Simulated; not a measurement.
# Hg2Cl8PdRb2, a composed functional: a self-consistent calculation at fixed positions

Program: an electronic-structure code (development build), plane waves with its own PAW datasets. The cell is strained, with displaced atoms. It was generated, and needn't be a real material.

## Input

Lengths are in Å, energies in eV and positions fractional. Keys for the starting density, mixing and convergence are left out.

```yaml
crystal:
  lattice:
    - [5.618397, 3.3269, 0.016557]
    - [5.610391, -3.313459, 0.019412]
    - [3.263642, 0.007812, -8.983695]
  atoms:
    - { symbol: Hg, position: [0.125451, 0.141041, 0.592285] }
    - { symbol: Hg, position: [0.879812, 0.840684, 0.406258] }
    - { symbol: Cl, position: [0.92342, 0.90533, 0.704689] }
    - { symbol: Cl, position: [0.066483, 0.085387, 0.299533] }
    - { symbol: Cl, position: [0.903644, 0.370855, 0.847968] }
    - { symbol: Cl, position: [0.653954, 0.073504, 0.140086] }
    - { symbol: Cl, position: [0.09735, 0.654213, 0.115501] }
    - { symbol: Cl, position: [0.376677, 0.889164, 0.858027] }
    - { symbol: Pd, position: [0.014722, 0.010042, 0.006312] }
    - { symbol: Rb, position: [0.353708, 0.382577, 0.825857] }
    - { symbol: Rb, position: [0.619584, 0.62934, 0.166188] }
    - { symbol: Cl, position: [0.326812, 0.335039, 0.501627] }
    - { symbol: Cl, position: [0.635165, 0.64197, 0.505594] }
kpoints:
  mp_grid: { grid: [3, 3, 2], shift: [0.0, 0.5, 0.5] }
magnetization:
  spin_polarized: false
scf:
  occupations: { method: fermi_dirac }
  lower_state_search: "off"
hamiltonian:
  pseudopotentials: { kind: paw }
  xc: { exchange: b88, correlation: pbe }
basis:
  ecutwfc: 420
```

## Result

- Free energy: -49939.2356 eV per cell, -3841.4797 eV per atom (its zero depends on the PAW datasets)
- Energy extrapolated to zero smearing: -49939.2356 eV per cell
- Valence electrons: 132
- k-points at the start of the run: 9
- Spin: not polarised

Electrons near each atom are the smooth valence density's integral over a sphere (radii in Å: Hg 1.40, Cl 1.28, Pd 1.40, Rb 1.40). The spheres may overlap, only waves up to 11 Å⁻¹ are summed, and the values aren't ionic charges.

| Atom | Electrons |
|---|---|
| Hg 1 | 18.82 |
| Hg 2 | 18.58 |
| Cl 3 | 6.24 |
| Cl 4 | 6.26 |
| Cl 5 | 6.30 |
| Cl 6 | 6.33 |
| Cl 7 | 6.42 |
| Cl 8 | 6.30 |
| Pd 9 | 17.75 |
| Rb 10 | 7.49 |
| Rb 11 | 7.48 |
| Cl 12 | 6.46 |
| Cl 13 | 6.23 |

Long-wave Fourier components of the smooth valence density, as its integral over the cell times exp(-iG·r), in electrons:

| h k l | d, Å | Re | Im |
|---|---|---|---|
| 0 0 1 | 8.994 | -6.44 | 0.81 |
| 1 0 0 | 5.627 | 36.9 | -2.36 |
| 0 1 0 | 5.617 | 31.4 | 2.06 |
| 1 1 1 | 5.428 | 34.7 | -2.17 |
| 1 1 0 | 5.283 | 9.67 | -2.99 |
| 1 0 1 | 5.214 | 14.4 | -1.02 |
| 0 1 1 | 5.202 | 18.1 | -1.33 |
| 0 0 2 | 4.497 | 18.9 | -1.85 |
| 1 0 -1 | 4.424 | -21.2 | -0.06 |
| 0 1 -1 | 4.422 | -18.2 | 2.58 |
| 1 1 2 | 4.196 | -8.96 | -4.51 |
| 1 1 -1 | 4.002 | 4.53 | 0.70 |
| 1 0 2 | 3.871 | 5.90 | -3.26 |
| 0 1 2 | 3.865 | 1.42 | -2.61 |

This state isn't known to be the ground state.
